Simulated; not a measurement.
# N, r2SCAN: a self-consistent calculation at fixed positions

Program: an electronic-structure code (development build), plane waves with its own PAW datasets. The system is an isolated atom, molecule or cluster in a periodic box.

## Input

Lengths are in Å, energies in eV and positions fractional. Keys for the starting density, mixing and convergence are left out.

```yaml
crystal:
  lattice:
    - [11.275127, 0.0, 0.0]
    - [0.0, 11.068916, 0.0]
    - [0.0, 0.0, 11.195931]
  atoms:
    - { symbol: "N", position: [0.5, 0.5, 0.5], spin: 3.0 }
kpoints:
  mp_grid: { grid: [1, 1, 1], shift: [0.0, 0.0, 0.0] }
magnetization:
  spin_polarized: true
scf:
  occupations: { method: fermi_dirac }
hamiltonian:
  pseudopotentials: { kind: paw }
  xc: r2scan
basis:
  ecutwfc: 500
```

## Result

- Free energy: -380.0229 eV per cell, -380.0229 eV per atom (its zero depends on the PAW datasets)
- Energy extrapolated to zero smearing: -380.0229 eV per cell
- Valence electrons: 5
- k-points at the start of the run: 1
- Spin: collinear
- Total spin moment of the cell: about 3.0 μB

Electrons near each atom are the smooth valence density's integral over a sphere (radii in Å: N 1.02). The spheres may overlap, only waves up to 11 Å⁻¹ are summed, and the values aren't ionic charges. The spin moments are the program's own, from other spheres that don't overlap.

| Atom | Electrons | Spin moment, μB |
|---|---|---|
| N 1 | 4.05 | 3.00 |

Long-wave Fourier components of the smooth valence density, as its integral over the cell times exp(-iG·r), in electrons:

| h k l | d, Å | Re | Im |
|---|---|---|---|
| 1 0 0 | 11.275 | -4.83 | 0.00 |
| 0 0 1 | 11.196 | -4.83 | 0.00 |
| 0 1 0 | 11.069 | -4.82 | 0.00 |
| 1 0 1 | 7.945 | 4.66 | 0.00 |
| 1 0 -1 | 7.945 | 4.66 | 0.00 |
| 1 1 0 | 7.899 | 4.66 | 0.00 |
| 1 -1 0 | 7.899 | 4.66 | 0.00 |
| 0 1 1 | 7.871 | 4.66 | 0.00 |
| 0 1 -1 | 7.871 | 4.66 | 0.00 |
| 1 1 1 | 6.454 | -4.50 | 0.00 |
| 1 1 -1 | 6.454 | -4.50 | 0.00 |
| 1 -1 1 | 6.454 | -4.50 | 0.00 |
| 1 -1 -1 | 6.454 | -4.50 | 0.00 |
| 2 0 0 | 5.638 | 4.36 | 0.00 |

This state isn't known to be the ground state.
